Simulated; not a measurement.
# Au2ErSi2, a composed functional: a self-consistent calculation at fixed positions

Program: an electronic-structure code (development build), plane waves with its own PAW datasets. The cell is strained, with displaced atoms. It was generated, and needn't be a real material.

## Input

Lengths are in Å, energies in eV and positions fractional. Keys for the starting density, mixing and convergence are left out.

```yaml
crystal:
  lattice:
    - [0.060034, 4.289691, 0.05071]
    - [4.126262, 0.060034, -0.04887]
    - [2.151702, 2.114104, -5.271552]
  atoms:
    - { symbol: Au, position: [0.743437, 0.247849, 0.555019] }
    - { symbol: Au, position: [0.277033, 0.801998, 0.469174] }
    - { symbol: Er, position: [0.958957, 0.951994, 0.045478] }
    - { symbol: Si, position: [0.323345, 0.283172, 0.263867] }
    - { symbol: Si, position: [0.657372, 0.637536, 0.804968] }
kpoints:
  mp_grid: { grid: [5, 5, 4], shift: [0.5, 0.5, 0.0] }
magnetization:
  spin_polarized: false
scf:
  occupations: { method: fermi_dirac }
  lower_state_search: "off"
hamiltonian:
  pseudopotentials: { kind: paw }
  xc: { exchange: rpw86, correlation: lda }
basis:
  ecutwfc: 420
```

## Result

- Free energy: -40198.2935 eV per cell, -8039.6587 eV per atom (its zero depends on the PAW datasets)
- Energy extrapolated to zero smearing: -40198.0229 eV per cell
- Valence electrons: 68
- k-points at the start of the run: 51
- Spin: not polarised

Electrons near each atom are the smooth valence density's integral over a sphere (radii in Å: Au 1.40, Er 1.40, Si 1.40). The spheres may overlap, only waves up to 11 Å⁻¹ are summed, and the values aren't ionic charges.

| Atom | Electrons |
|---|---|
| Au 1 | 18.12 |
| Au 2 | 18.40 |
| Er 3 | 20.05 |
| Si 4 | 4.91 |
| Si 5 | 3.59 |

Long-wave Fourier components of the smooth valence density, as its integral over the cell times exp(-iG·r), in electrons:

| h k l | d, Å | Re | Im |
|---|---|---|---|
| 0 0 1 | 5.270 | -12.1 | -3.11 |
| 1 0 0 | 4.005 | 11.4 | 4.47 |
| 1 0 1 | 3.939 | 8.64 | 0.74 |
| 0 1 1 | 3.872 | 15.8 | -0.46 |
| 0 1 0 | 3.811 | 18.9 | 3.78 |
| 1 1 1 | 3.016 | -6.79 | 11.1 |
| 1 -1 0 | 2.930 | -6.49 | -3.20 |
| 1 0 -1 | 2.750 | 21.1 | 7.59 |
| 0 1 2 | 2.706 | 5.99 | -1.35 |
| 1 0 2 | 2.686 | 21.9 | -6.19 |
| 0 1 -1 | 2.644 | 3.26 | 8.72 |
| 0 0 2 | 2.635 | 27.3 | -9.19 |
| 1 1 2 | 2.618 | 32.7 | -7.56 |
| 1 1 0 | 2.617 | 29.6 | 2.38 |

This state isn't known to be the ground state.
